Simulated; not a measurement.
# K2Cl2B2F8, PBE: a self-consistent calculation at fixed positions

Program: an electronic-structure code (development build), plane waves with its own PAW datasets. The cell is a known structure type with other elements put in, at an estimated volume, with no exact symmetry. It was generated, and needn't be a real material.

## Input

Lengths are in Å, energies in eV and positions fractional. Keys for the starting density, mixing and convergence are left out.

```yaml
crystal:
  lattice:
    - [5.29114775, -0.05923102, -0.12798278]
    - [-0.10594371, 9.47594649, -0.00291164]
    - [-0.11588921, -0.00147453, 4.57335879]
  atoms:
    - { symbol: K, position: [2.0e-05, 0.702489, 0.982552] }
    - { symbol: K, position: [0.498937, 0.299432, 0.476191] }
    - { symbol: Cl, position: [0.496993, 0.521128, 0.989269] }
    - { symbol: Cl, position: [0.002995, 0.48089, 0.485671] }
    - { symbol: B, position: [0.49771, 0.867924, 0.402983] }
    - { symbol: B, position: [0.998477, 0.133251, 0.901383] }
    - { symbol: F, position: [0.496774, 0.857809, 0.105362] }
    - { symbol: F, position: [0.996896, 0.143589, 0.604191] }
    - { symbol: F, position: [0.280656, 0.797372, 0.47284] }
    - { symbol: F, position: [0.221309, 0.200914, 0.964643] }
    - { symbol: F, position: [0.720725, 0.798707, 0.468065] }
    - { symbol: F, position: [0.776371, 0.199326, 0.96477] }
    - { symbol: F, position: [0.498421, 0.008214, 0.480184] }
    - { symbol: F, position: [0.004467, 0.990906, 0.975216] }
kpoints:
  mp_grid: { grid: [4, 2, 4], shift: [0.0, 0.5, 0.5] }
magnetization:
  spin_polarized: false
scf:
  occupations: { method: fermi_dirac }
hamiltonian:
  pseudopotentials: { kind: paw }
  xc: pbe
basis:
  ecutwfc: 420
```

## Result

- Free energy: -12022.8380 eV per cell, -858.7741 eV per atom (its zero depends on the PAW datasets)
- Energy extrapolated to zero smearing: -12022.6344 eV per cell
- Valence electrons: 94
- k-points at the start of the run: 16
- Spin: not polarised

Electrons near each atom are the smooth valence density's integral over a sphere (radii in Å: K 1.40, Cl 1.28, B 1.15, F 0.96). The spheres may overlap, only waves up to 11 Å⁻¹ are summed, and the values aren't ionic charges.

| Atom | Electrons |
|---|---|
| K 1 | 7.82 |
| K 2 | 7.82 |
| Cl 3 | 5.97 |
| Cl 4 | 5.97 |
| B 5 | 6.66 |
| B 6 | 6.67 |
| F 7 | 6.82 |
| F 8 | 6.82 |
| F 9 | 6.85 |
| F 10 | 6.86 |
| F 11 | 6.83 |
| F 12 | 6.83 |
| F 13 | 6.82 |
| F 14 | 6.80 |

Long-wave Fourier components of the smooth valence density, as its integral over the cell times exp(-iG·r), in electrons:

| h k l | d, Å | Re | Im |
|---|---|---|---|
| 0 1 0 | 9.474 | 16.3 | 0.15 |
| 1 0 0 | 5.285 | -0.20 | -0.49 |
| 0 2 0 | 4.737 | -12.3 | -0.14 |
| 1 -1 0 | 4.660 | -0.24 | 4.86 |
| 1 1 0 | 4.572 | 0.20 | -4.71 |
| 0 0 1 | 4.569 | -0.12 | 0.24 |
| 0 1 -1 | 4.118 | -10.2 | -4.11 |
| 0 1 1 | 4.113 | 10.5 | -3.11 |
| 1 -2 0 | 3.567 | -0.34 | 19.6 |
| 1 0 -1 | 3.545 | 11.7 | -12.3 |
| 1 2 0 | 3.489 | 0.31 | -19.9 |
| 1 0 1 | 3.375 | 11.5 | 11.6 |
| 1 -1 -1 | 3.335 | 13.0 | -7.68 |
| 1 1 -1 | 3.305 | 12.5 | -7.44 |

This state isn't known to be the ground state.
